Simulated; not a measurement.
# Pd2InDy, HSE06: a self-consistent calculation at fixed positions

Program: an electronic-structure code (development build), plane waves with its own PAW datasets. The cell matches entry 1524285 of the Crystallography Open Database, at 0.995 times its volume per atom.

## Input

Lengths are in Å, energies in eV and positions fractional. Keys for the starting density, mixing and convergence are left out.

```yaml
crystal:
  lattice:
    - [0.0, 3.354186, 3.354186]
    - [3.354186, 0.0, 3.354186]
    - [3.354186, 3.354186, 0.0]
  atoms:
    - { symbol: Pd, position: [0.25, 0.25, 0.25] }
    - { symbol: Pd, position: [0.75, 0.75, 0.75] }
    - { symbol: In, position: [0.0, 0.0, 0.0] }
    - { symbol: Dy, position: [0.5, 0.5, 0.5] }
kpoints:
  mp_grid: { grid: [3, 3, 3], shift: [0, 0, 0] }
magnetization:
  spin_polarized: false
scf:
  occupations: { method: fermi_dirac, width: 0.0925 }
hamiltonian:
  pseudopotentials: { kind: paw }
  xc: hse06
basis:
  ecutwfc: 420
```

## Result

The hybrid ran on the mesh above. Its free energy and density were then corrected to a 5×5×5 mesh, by adding the change that a PBE run showed between the two meshes.

- Free energy: -30155.8498 eV per cell, -7538.9625 eV per atom (its zero depends on the PAW datasets)
- Valence electrons: 69
- Spin: not polarised

Electrons near each atom are the smooth valence density's integral over a sphere (radii in Å: Pd 1.40, In 1.40, Dy 1.40). The spheres may overlap, only waves up to 11 Å⁻¹ are summed, and the values aren't ionic charges.

| Atom | Electrons |
|---|---|
| Pd 1 | 17.38 |
| Pd 2 | 17.38 |
| In 3 | 11.54 |
| Dy 4 | 18.02 |

Long-wave Fourier components of the smooth valence density, as the integral over the cell of the density times exp(-iG·r), in electrons:

| h k l | d, Å | Re | Im |
|---|---|---|---|
| 0 1 0 | 3.873 | -5.66 | 0.00 |
| 1 0 0 | 3.873 | -5.66 | 0.00 |
| 0 0 1 | 3.873 | -5.66 | 0.00 |
| 1 1 1 | 3.873 | -5.66 | 0.00 |
| 1 1 0 | 3.354 | -3.47 | 0.00 |
| 0 1 1 | 3.354 | -3.47 | 0.00 |
| 1 0 1 | 3.354 | -3.41 | 0.00 |
| 1 -1 0 | 2.372 | 35.0 | 0.00 |
| 0 1 -1 | 2.372 | 35.0 | 0.00 |
| 1 0 -1 | 2.372 | 35.0 | 0.00 |
| 1 2 1 | 2.372 | 35.0 | 0.00 |
| 2 1 1 | 2.372 | 35.0 | 0.00 |
| 1 1 2 | 2.372 | 35.0 | 0.00 |
| 0 2 1 | 2.023 | -4.02 | 0.00 |

This state isn't known to be the ground state. Spin polarisation was switched off, and a magnetic state may lie much lower.
